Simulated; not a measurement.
# Cd2Yb4Se8, r2SCAN +U: a self-consistent calculation at fixed positions

Program: an electronic-structure code (development build), plane waves with its own PAW datasets. The cell is disordered. It was generated, and needn't be a real material.

## Input

Lengths are in Å, energies in eV and positions fractional. Keys for the starting density, mixing and convergence are left out.

```yaml
crystal:
  lattice:
    - [8.39265, 1.206992, 0.282941]
    - [-0.098865, 7.063821, -0.8583]
    - [1.301271, -1.323892, 6.917407]
  atoms:
    - { symbol: Cd, position: [0.442584, 0.453261, 0.94267] }
    - { symbol: Cd, position: [0.255818, 0.142487, 0.036868] }
    - { symbol: Yb, position: [0.767682, 0.311732, 0.103634] }
    - { symbol: Yb, position: [0.267999, 0.062906, 0.551193] }
    - { symbol: Yb, position: [0.587559, 0.875046, 0.088405] }
    - { symbol: Yb, position: [0.995753, 0.573197, 0.826532] }
    - { symbol: Se, position: [0.741927, 0.224578, 0.650733] }
    - { symbol: Se, position: [0.950043, 0.866098, 0.575011] }
    - { symbol: Se, position: [0.483726, 0.376593, 0.482025] }
    - { symbol: Se, position: [0.127102, 0.814582, 0.194574] }
    - { symbol: Se, position: [0.638627, 0.867728, 0.516097] }
    - { symbol: Se, position: [0.325985, 0.736384, 0.759988] }
    - { symbol: Se, position: [0.214902, 0.536475, 0.372155] }
    - { symbol: Se, position: [0.997861, 0.281986, 0.395408] }
kpoints:
  mp_grid: { grid: [3, 3, 3], shift: [0.5, 0.5, 0.5] }
magnetization:
  spin_polarized: false
scf:
  occupations: { method: fermi_dirac, width: 0.0673 }
hamiltonian:
  pseudopotentials: { kind: paw }
  xc: r2scan
  hubbard:
    projectors: all-electron-ortho-atomic
    sites: [{ species: Yb, l: f, u_eff: 7.13 }]
basis:
  ecutwfc: 500
```

## Result

- Free energy: -115588.0391 eV per cell, -8256.2885 eV per atom (its zero depends on the PAW datasets)
- Energy extrapolated to zero smearing: -115587.9843 eV per cell
- Valence electrons: 264
- k-points at the start of the run: 14
- Spin: not polarised

Electrons near each atom are the smooth valence density's integral over a sphere (radii in Å: Cd 1.40, Yb 1.40, Se 1.40). The spheres may overlap, only waves up to 11 Å⁻¹ are summed, and the values aren't ionic charges.

| Atom | Electrons |
|---|---|
| Cd 1 | 18.66 |
| Cd 2 | 18.66 |
| Yb 3 | 22.01 |
| Yb 4 | 22.04 |
| Yb 5 | 21.99 |
| Yb 6 | 22.03 |
| Se 7 | 14.85 |
| Se 8 | 14.88 |
| Se 9 | 14.91 |
| Se 10 | 14.91 |
| Se 11 | 14.86 |
| Se 12 | 14.94 |
| Se 13 | 14.84 |
| Se 14 | 14.96 |

Eigenvalues of the Hubbard occupation matrices (for one spin):

- Yb 3 4f: 1.00 1.00 1.00 1.00 1.00 1.00 1.00
- Yb 4 4f: 1.00 1.00 1.00 1.00 1.00 1.00 1.00
- Yb 5 4f: 1.00 1.00 1.00 1.00 1.00 1.00 1.00
- Yb 6 4f: 1.00 1.00 1.00 1.00 1.00 1.00 1.00

Long-wave Fourier components of the smooth valence density, as the integral over the cell of the density times exp(-iG·r), in electrons:

| h k l | d, Å | Re | Im |
|---|---|---|---|
| 1 0 0 | 8.181 | -4.23 | -22.1 |
| 0 1 0 | 6.657 | 0.56 | -8.80 |
| 0 0 1 | 6.634 | -6.76 | 3.55 |
| 1 0 1 | 5.875 | -15.2 | 6.47 |
| 0 1 -1 | 5.757 | -6.82 | 11.9 |
| 1 1 0 | 5.730 | 6.81 | 2.94 |
| 1 -1 1 | 4.796 | 0.22 | -10.1 |
| 1 -1 0 | 4.738 | -21.3 | -4.97 |
| 1 0 -1 | 4.645 | -16.7 | 6.47 |
| 1 1 -1 | 4.625 | 8.55 | -13.2 |
| 1 1 1 | 4.096 | -13.6 | -10.5 |
| 2 0 0 | 4.091 | -11.7 | -7.21 |
| 0 1 1 | 4.069 | -32.9 | -4.73 |
| 2 0 1 | 3.919 | -38.5 | 11.6 |

This state isn't known to be the ground state.
